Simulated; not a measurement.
# PdH3Eu, PBE: a self-consistent calculation at fixed positions

Program: an electronic-structure code (development build), plane waves with its own PAW datasets. The cell is strained, with displaced atoms. It was generated, and needn't be a real material.

## Input

Lengths are in Å, energies in eV and positions fractional. Keys for the starting density, mixing and convergence are left out.

```yaml
crystal:
  lattice:
    - [3.747911, -0.002026, -0.002703]
    - [-0.002026, 3.76971, -0.00715]
    - [-0.002703, -0.00715, 3.757347]
  atoms:
    - { symbol: Pd, position: [0.955423, 0.000806, 0.99864] }
    - { symbol: H, position: [0.521041, 0.966153, 0.021524] }
    - { symbol: H, position: [0.011365, 0.487908, 2.7e-05] }
    - { symbol: H, position: [0.017404, 0.975659, 0.506826] }
    - { symbol: Eu, position: [0.485488, 0.506378, 0.515864] }
kpoints:
  mp_grid: { grid: [5, 5, 5], shift: [0.0, 0.0, 0.5] }
magnetization:
  spin_polarized: false
scf:
  occupations: { method: fermi_dirac }
  lower_state_search: "off"
hamiltonian:
  pseudopotentials: { kind: paw }
  xc: pbe
basis:
  ecutwfc: 420
```

## Result

- Free energy: -15782.6837 eV per cell, -3156.5367 eV per atom (its zero depends on the PAW datasets)
- Energy extrapolated to zero smearing: -15782.2792 eV per cell
- Valence electrons: 38
- k-points at the start of the run: 63
- Spin: not polarised

Electrons near each atom are the smooth valence density's integral over a sphere (radii in Å: Pd 1.40, H 0.66, Eu 1.40). The spheres may overlap, only waves up to 11 Å⁻¹ are summed, and the values aren't ionic charges.

| Atom | Electrons |
|---|---|
| Pd 1 | 17.60 |
| H 2 | 0.69 |
| H 3 | 0.65 |
| H 4 | 0.65 |
| Eu 5 | 14.76 |

Long-wave Fourier components of the smooth valence density, as its integral over the cell times exp(-iG·r), in electrons:

| h k l | d, Å | Re | Im |
|---|---|---|---|
| 0 1 0 | 3.770 | 2.85 | 0.63 |
| 0 0 1 | 3.757 | 2.91 | 1.19 |
| 1 0 0 | 3.748 | 2.36 | 2.67 |
| 0 1 -1 | 2.666 | 18.4 | 0.40 |
| 1 -1 0 | 2.659 | 18.0 | 4.24 |
| 1 1 0 | 2.656 | 18.0 | 3.27 |
| 0 1 1 | 2.656 | 18.3 | -1.23 |
| 1 0 -1 | 2.655 | 17.9 | 4.45 |
| 1 0 1 | 2.652 | 18.0 | 3.15 |
| 1 1 -1 | 2.173 | -0.15 | 1.03 |
| 1 -1 1 | 2.172 | -0.21 | 2.65 |
| 1 -1 -1 | 2.169 | -0.05 | 1.02 |
| 1 1 1 | 2.165 | -0.27 | 2.67 |
| 0 2 0 | 1.885 | 13.1 | -0.16 |

This state isn't known to be the ground state.
